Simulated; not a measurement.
# Cr3Al12, r2SCAN: a self-consistent calculation at fixed positions

Program: an electronic-structure code (development build), plane waves with its own PAW datasets. The cell is strained, with displaced atoms. It was generated, and needn't be a real material.

## Input

Lengths are in Å, energies in eV and positions fractional. Keys for the starting density, mixing and convergence are left out.

```yaml
crystal:
  lattice:
    - [5.097959, -0.04432, 0.011629]
    - [2.623799, -8.661232, 0.030167]
    - [0.896884, 0.006166, -4.922887]
  atoms:
    - { symbol: Cr, position: [0.295371, 0.25752, 0.167399] }
    - { symbol: Cr, position: [0.595914, 0.722668, 0.199757] }
    - { symbol: Al, position: [0.213819, 0.0067, 0.999875] }
    - { symbol: Cr, position: [0.786792, 0.01239, 0.825754] }
    - { symbol: Al, position: [0.613593, 0.986862, 0.346035] }
    - { symbol: Al, position: [0.805813, 0.26286, 0.096807] }
    - { symbol: Al, position: [0.058819, 0.757222, 0.103286] }
    - { symbol: Al, position: [0.465151, 0.235138, 0.688774] }
    - { symbol: Al, position: [0.727734, 0.722949, 0.67024] }
    - { symbol: Al, position: [0.038281, 0.146244, 0.512986] }
    - { symbol: Al, position: [0.160642, 0.852357, 0.54775] }
    - { symbol: Al, position: [0.832756, 0.456176, 0.47318] }
    - { symbol: Al, position: [0.284019, 0.535262, 0.449206] }
    - { symbol: Al, position: [0.030921, 0.485192, 0.903507] }
    - { symbol: Al, position: [0.500526, 0.496531, 0.912839] }
kpoints:
  mp_grid: { grid: [4, 2, 4], shift: [0.5, 0.0, 0.0] }
magnetization:
  spin_polarized: false
scf:
  occupations: { method: fermi_dirac }
  lower_state_search: "off"
hamiltonian:
  pseudopotentials: { kind: paw }
  xc: r2scan
basis:
  ecutwfc: 500
```

## Result

- Free energy: -16632.0464 eV per cell, -1108.8031 eV per atom (its zero depends on the PAW datasets)
- Energy extrapolated to zero smearing: -16631.9471 eV per cell
- Valence electrons: 78
- k-points at the start of the run: 16
- Spin: not polarised

Electrons near each atom are the smooth valence density's integral over a sphere (radii in Å: Cr 1.40, Al 1.40). The spheres may overlap, only waves up to 11 Å⁻¹ are summed, and the values aren't ionic charges.

| Atom | Electrons |
|---|---|
| Cr 1 | 13.74 |
| Cr 2 | 13.58 |
| Al 3 | 2.31 |
| Cr 4 | 13.81 |
| Al 5 | 2.27 |
| Al 6 | 2.42 |
| Al 7 | 2.37 |
| Al 8 | 2.43 |
| Al 9 | 2.32 |
| Al 10 | 2.57 |
| Al 11 | 2.48 |
| Al 12 | 2.45 |
| Al 13 | 2.33 |
| Al 14 | 2.57 |
| Al 15 | 2.53 |

Long-wave Fourier components of the smooth valence density, as its integral over the cell times exp(-iG·r), in electrons:

| h k l | d, Å | Re | Im |
|---|---|---|---|
| 0 1 0 | 8.638 | 8.28 | -1.55 |
| 0 0 1 | 4.925 | 13.4 | -9.78 |
| 1 1 0 | 4.841 | -11.0 | 4.10 |
| 1 0 0 | 4.795 | -8.08 | 6.38 |
| 0 2 0 | 4.319 | -9.04 | -4.41 |
| 0 1 -1 | 4.289 | 1.86 | -13.6 |
| 0 1 1 | 4.268 | 5.29 | 7.81 |
| 1 2 0 | 3.817 | 17.5 | 15.9 |
| 1 1 1 | 3.788 | -19.2 | 18.6 |
| 1 0 1 | 3.772 | -14.9 | 13.6 |
| 1 -1 0 | 3.749 | 18.9 | 14.0 |
| 0 2 -1 | 3.256 | -2.54 | -26.8 |
| 0 2 1 | 3.238 | -3.95 | 24.8 |
| 1 2 1 | 3.229 | 3.75 | 0.26 |

This state isn't known to be the ground state.
